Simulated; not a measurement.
# Pb4Br2F2Cl2, r2SCAN: a self-consistent calculation at fixed positions

Program: an electronic-structure code (development build), plane waves with its own PAW datasets. The cell is a known structure type with other elements put in, at an estimated volume. It was generated, and needn't be a real material.

## Input

Lengths are in Å, energies in eV and positions fractional. Keys for the starting density, mixing and convergence are left out.

```yaml
crystal:
  lattice:
    - [-6.204763, 0.0, 0.0]
    - [0.0, -6.209968, 0.0]
    - [0.0, 3.104984, 6.799421]
  atoms:
    - { symbol: Pb, position: [0.77954, 0.89651, 0.29302] }
    - { symbol: Pb, position: [0.22046, 0.39651, 0.29302] }
    - { symbol: Pb, position: [0.77954, 0.60349, 0.70698] }
    - { symbol: Pb, position: [0.22046, 0.10349, 0.70698] }
    - { symbol: Br, position: [0.0, 0.25, 0.5] }
    - { symbol: Br, position: [0.0, 0.75, 0.5] }
    - { symbol: F, position: [0.5, 0.25, 0.5] }
    - { symbol: F, position: [0.5, 0.75, 0.5] }
    - { symbol: Cl, position: [0.7773, 0.25, 0.0] }
    - { symbol: Cl, position: [0.2227, 0.75, 0.0] }
kpoints:
  mp_grid: { grid: [3, 3, 3], shift: [0.0, 0.0, 0.5] }
magnetization:
  spin_polarized: false
scf:
  occupations: { method: fermi_dirac }
  lower_state_search: "off"
hamiltonian:
  pseudopotentials: { kind: paw }
  xc: r2scan
basis:
  ecutwfc: 500
```

## Result

- Free energy: -57054.5900 eV per cell, -5705.4590 eV per atom (its zero depends on the PAW datasets)
- Energy extrapolated to zero smearing: -57054.5150 eV per cell
- Valence electrons: 98
- k-points at the start of the run: 8
- Spin: not polarised

Electrons near each atom are the smooth valence density's integral over a sphere (radii in Å: Pb 1.40, Br 1.40, F 0.96, Cl 1.28). The spheres may overlap, only waves up to 11 Å⁻¹ are summed, and the values aren't ionic charges.

| Atom | Electrons |
|---|---|
| Pb 1 | 12.01 |
| Pb 2 | 12.01 |
| Pb 3 | 12.01 |
| Pb 4 | 12.01 |
| Br 5 | 6.63 |
| Br 6 | 6.63 |
| F 7 | 6.66 |
| F 8 | 6.66 |
| Cl 9 | 6.14 |
| Cl 10 | 6.14 |

Long-wave Fourier components of the smooth valence density, as its integral over the cell times exp(-iG·r), in electrons:

| h k l | d, Å | Re | Im |
|---|---|---|---|
| 0 0 1 | 6.799 | -25.3 | 0.00 |
| 1 0 0 | 6.205 | 8.33 | 0.00 |
| 1 0 1 | 4.583 | 3.28 | 0.00 |
| 1 0 -1 | 4.583 | 3.28 | 0.00 |
| 1 1 0 | 4.177 | -13.2 | 0.00 |
| 1 1 -1 | 4.177 | -13.2 | 0.00 |
| 1 -1 0 | 4.177 | 13.2 | 0.00 |
| 1 -1 1 | 4.177 | 13.2 | 0.00 |
| 0 0 2 | 3.400 | -1.48 | 0.00 |
| 1 1 1 | 3.153 | 36.0 | 0.00 |
| 1 1 -2 | 3.153 | 36.0 | 0.00 |
| 1 -1 2 | 3.153 | -36.0 | 0.00 |
| 1 -1 -1 | 3.153 | -36.0 | 0.00 |
| 0 2 -1 | 3.105 | -21.2 | 0.00 |

This state isn't known to be the ground state.
